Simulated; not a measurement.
# PSi, PBE: a self-consistent calculation at fixed positions

Program: an electronic-structure code (development build), plane waves with its own PAW datasets. The cell is a known structure type with other elements put in, at an estimated volume. It was generated, and needn't be a real material.

## Input

Lengths are in Å, energies in eV and positions fractional. Keys for the starting density, mixing and convergence are left out.

```yaml
crystal:
  lattice:
    - [0.0, 3.424782, 0.0]
    - [3.424782, 0.0, 0.0]
    - [1.712391, 1.712391, -2.696629]
  atoms:
    - { symbol: P, position: [0.427, 0.427, 0.146] }
    - { symbol: Si, position: [0.0, 0.0, 0.0] }
kpoints:
  mp_grid: { grid: [6, 6, 7], shift: [0.0, 0.0, 0.5] }
magnetization:
  spin_polarized: false
scf:
  occupations: { method: fermi_dirac, width: 0.1352 }
  lower_state_search: "off"
hamiltonian:
  pseudopotentials: { kind: paw }
  xc: pbe
basis:
  ecutwfc: 420
```

## Result

- Free energy: -1391.5428 eV per cell, -695.7714 eV per atom (its zero depends on the PAW datasets)
- Energy extrapolated to zero smearing: -1391.5292 eV per cell
- Valence electrons: 9
- k-points at the start of the run: 76
- Spin: not polarised

Electrons near each atom are the smooth valence density's integral over a sphere (radii in Å: P 1.39, Si 1.40). The spheres may overlap, only waves up to 11 Å⁻¹ are summed, and the values aren't ionic charges.

| Atom | Electrons |
|---|---|
| P 1 | 4.79 |
| Si 2 | 3.49 |

Long-wave Fourier components of the smooth valence density, as the integral over the cell of the density times exp(-iG·r), in electrons:

| h k l | d, Å | Re | Im |
|---|---|---|---|
| 0 1 0 | 2.891 | -0.54 | -0.75 |
| 0 1 1 | 2.891 | -0.54 | 0.75 |
| 1 0 0 | 2.891 | -0.54 | -0.75 |
| 1 0 1 | 2.891 | -0.54 | 0.75 |
| 0 0 1 | 2.697 | 1.58 | -1.12 |
| 1 1 1 | 2.422 | 1.38 | 0.00 |
| 1 -1 0 | 2.422 | 1.38 | 0.00 |
| 1 1 0 | 1.802 | -0.09 | 0.03 |
| 1 1 2 | 1.802 | -0.09 | -0.03 |
| 1 -1 1 | 1.802 | -0.09 | -0.03 |
| 1 -1 -1 | 1.802 | -0.09 | 0.03 |
| 0 2 1 | 1.712 | -0.24 | 0.00 |
| 2 0 1 | 1.712 | -0.24 | 0.00 |
| 0 1 2 | 1.592 | -0.18 | -0.20 |

This state isn't known to be the ground state.
